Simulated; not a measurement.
# BMo2Se4, r2SCAN: a self-consistent calculation at fixed positions

Program: an electronic-structure code (development build), plane waves with its own PAW datasets. The cell is a known structure type with other elements put in, at an estimated volume. It was generated, and needn't be a real material.

## Input

Lengths are in Å, energies in eV and positions fractional. Keys for the starting density, mixing and convergence are left out.

```yaml
crystal:
  lattice:
    - [0.0, 3.44034605, 0.0]
    - [3.07399001, -1.72017303, 0.0]
    - [0.30263455, 0.0, -11.55728089]
  atoms:
    - { symbol: B, position: [0.0, 0.0, 0.0] }
    - { symbol: Mo, position: [0.9543, 0.9086, 0.7408] }
    - { symbol: Mo, position: [0.0457, 0.0914, 0.2592] }
    - { symbol: Se, position: [0.3355, 0.671, 0.6375] }
    - { symbol: Se, position: [0.6645, 0.329, 0.3625] }
    - { symbol: Se, position: [0.338, 0.676, 0.1108] }
    - { symbol: Se, position: [0.662, 0.324, 0.8892] }
kpoints:
  mp_grid: { grid: [6, 6, 2], shift: [0.0, 0.5, 0.5] }
magnetization:
  spin_polarized: false
scf:
  occupations: { method: gaussian, width: 0.0218 }
  lower_state_search: "off"
hamiltonian:
  pseudopotentials: { kind: paw }
  xc: r2scan
basis:
  ecutwfc: 500
```

## Result

- Free energy: -32000.2532 eV per cell, -4571.4647 eV per atom (its zero depends on the PAW datasets)
- Energy extrapolated to zero smearing: -32000.2520 eV per cell
- Valence electrons: 95
- k-points at the start of the run: 21
- Spin: not polarised

Electrons near each atom are the smooth valence density's integral over a sphere (radii in Å: B 1.15, Mo 1.40, Se 1.40). The spheres may overlap, only waves up to 11 Å⁻¹ are summed, and the values aren't ionic charges.

| Atom | Electrons |
|---|---|
| B 1 | 2.49 |
| Mo 2 | 13.15 |
| Mo 3 | 13.15 |
| Se 4 | 15.66 |
| Se 5 | 15.66 |
| Se 6 | 15.30 |
| Se 7 | 15.30 |

Long-wave Fourier components of the smooth valence density, as its integral over the cell times exp(-iG·r), in electrons:

| h k l | d, Å | Re | Im |
|---|---|---|---|
| 0 0 1 | 11.557 | 4.89 | 0.00 |
| 0 0 2 | 5.779 | -20.2 | 0.00 |
| 0 0 3 | 3.852 | 14.1 | 0.00 |
| 0 1 0 | 3.073 | -5.86 | 0.00 |
| 1 0 0 | 3.002 | -6.42 | 0.00 |
| 1 -1 0 | 3.002 | -6.42 | 0.00 |
| 0 1 1 | 2.989 | -10.9 | 0.00 |
| 0 1 -1 | 2.951 | 10.2 | 0.00 |
| 1 -1 -1 | 2.915 | -3.13 | 0.00 |
| 1 0 1 | 2.915 | -3.13 | 0.00 |
| 1 0 -1 | 2.897 | 0.78 | 0.00 |
| 1 -1 1 | 2.897 | 0.78 | 0.00 |
| 0 0 4 | 2.889 | -24.4 | 0.00 |
| 0 1 2 | 2.743 | 26.1 | 0.00 |

This state isn't known to be the ground state.
